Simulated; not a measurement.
# Si4Dy2, PBE: a self-consistent calculation at fixed positions

Program: an electronic-structure code (development build), plane waves with its own PAW datasets. The cell is a known structure type with other elements put in, at an estimated volume. It was generated, and needn't be a real material.

## Input

Lengths are in Å, energies in eV and positions fractional. Keys for the starting density, mixing and convergence are left out.

```yaml
crystal:
  lattice:
    - [0.0, 4.04774736, 0.0]
    - [4.04774736, 0.0, 0.0]
    - [2.02387368, 2.02387368, -6.67568153]
  atoms:
    - { symbol: Si, position: [0.416, 0.416, 0.168] }
    - { symbol: Si, position: [0.166, 0.666, 0.668] }
    - { symbol: Si, position: [0.334, 0.834, 0.332] }
    - { symbol: Si, position: [0.584, 0.584, 0.832] }
    - { symbol: Dy, position: [0.0, 0.0, 0.0], spin: 5, spin_axis: [0.22537, 0.62977, -0.74337] }
    - { symbol: Dy, position: [0.75, 0.25, 0.5], spin: 5, spin_axis: [-0.28272, 0.2246, 0.93254] }
kpoints:
  mp_grid: { grid: [5, 5, 3], shift: [0.5, 0.5, 0.5] }
magnetization:
  noncollinear: true
  spin_orbit: false
scf:
  occupations: { method: cold, width: 0.0144 }
hamiltonian:
  pseudopotentials: { kind: paw }
  xc: pbe
basis:
  ecutwfc: 420
```

## Result

- Free energy: -23757.1936 eV per cell, -3959.5323 eV per atom (its zero depends on the PAW datasets)
- Energy extrapolated to zero smearing: -23757.1937 eV per cell
- Valence electrons: 56
- k-points at the start of the run: 24
- Spin: spinor wavefunctions
- Total spin moment of the cell: about (0.0, 0.0, 0.0) μB

Electrons near each atom are the smooth valence density's integral over a sphere (radii in Å: Si 1.40, Dy 1.40). The spheres may overlap, only waves up to 11 Å⁻¹ are summed, and the values aren't ionic charges. The spin moments are the program's own, under a smooth weight round each atom that overlaps its neighbours', so an atom can show some of a neighbour's spin and they needn't add up to the total.

| Atom | Electrons | Spin moment (x, y, z), μB |
|---|---|---|
| Si 1 | 3.78 | 0.00, 0.00, 0.01 |
| Si 2 | 3.78 | 0.00, 0.00, -0.01 |
| Si 3 | 3.78 | 0.00, 0.00, -0.01 |
| Si 4 | 3.78 | 0.00, 0.00, 0.01 |
| Dy 5 | 17.92 | 1.25, 1.00, -4.14 |
| Dy 6 | 17.92 | -1.25, -1.00, 4.14 |

Long-wave Fourier components of the smooth valence density, as its integral over the cell times exp(-iG·r), in electrons:

| h k l | d, Å | Re | Im |
|---|---|---|---|
| 0 1 0 | 3.874 | 11.5 | -11.5 |
| 0 1 1 | 3.874 | 11.5 | 11.5 |
| 1 0 0 | 3.874 | 11.5 | 11.5 |
| 1 0 1 | 3.874 | 11.5 | -11.5 |
| 0 0 2 | 3.338 | 24.1 | 0.00 |
| 0 1 2 | 2.994 | 12.6 | -12.6 |
| 0 1 -1 | 2.994 | 12.6 | 12.6 |
| 1 0 2 | 2.994 | 12.6 | 12.6 |
| 1 0 -1 | 2.994 | 12.6 | -12.6 |
| 1 1 0 | 2.631 | 24.0 | 0.00 |
| 1 1 2 | 2.631 | 24.0 | 0.00 |
| 1 -1 1 | 2.631 | 24.0 | 0.00 |
| 1 -1 -1 | 2.631 | 24.0 | 0.00 |
| 0 1 3 | 2.229 | 10.2 | 10.2 |

A later search on this cell and these settings reached a state 5.2 meV per atom lower, so the state above isn't the ground state. An open f shell has many self-consistent states, and a run often ends in a higher one.
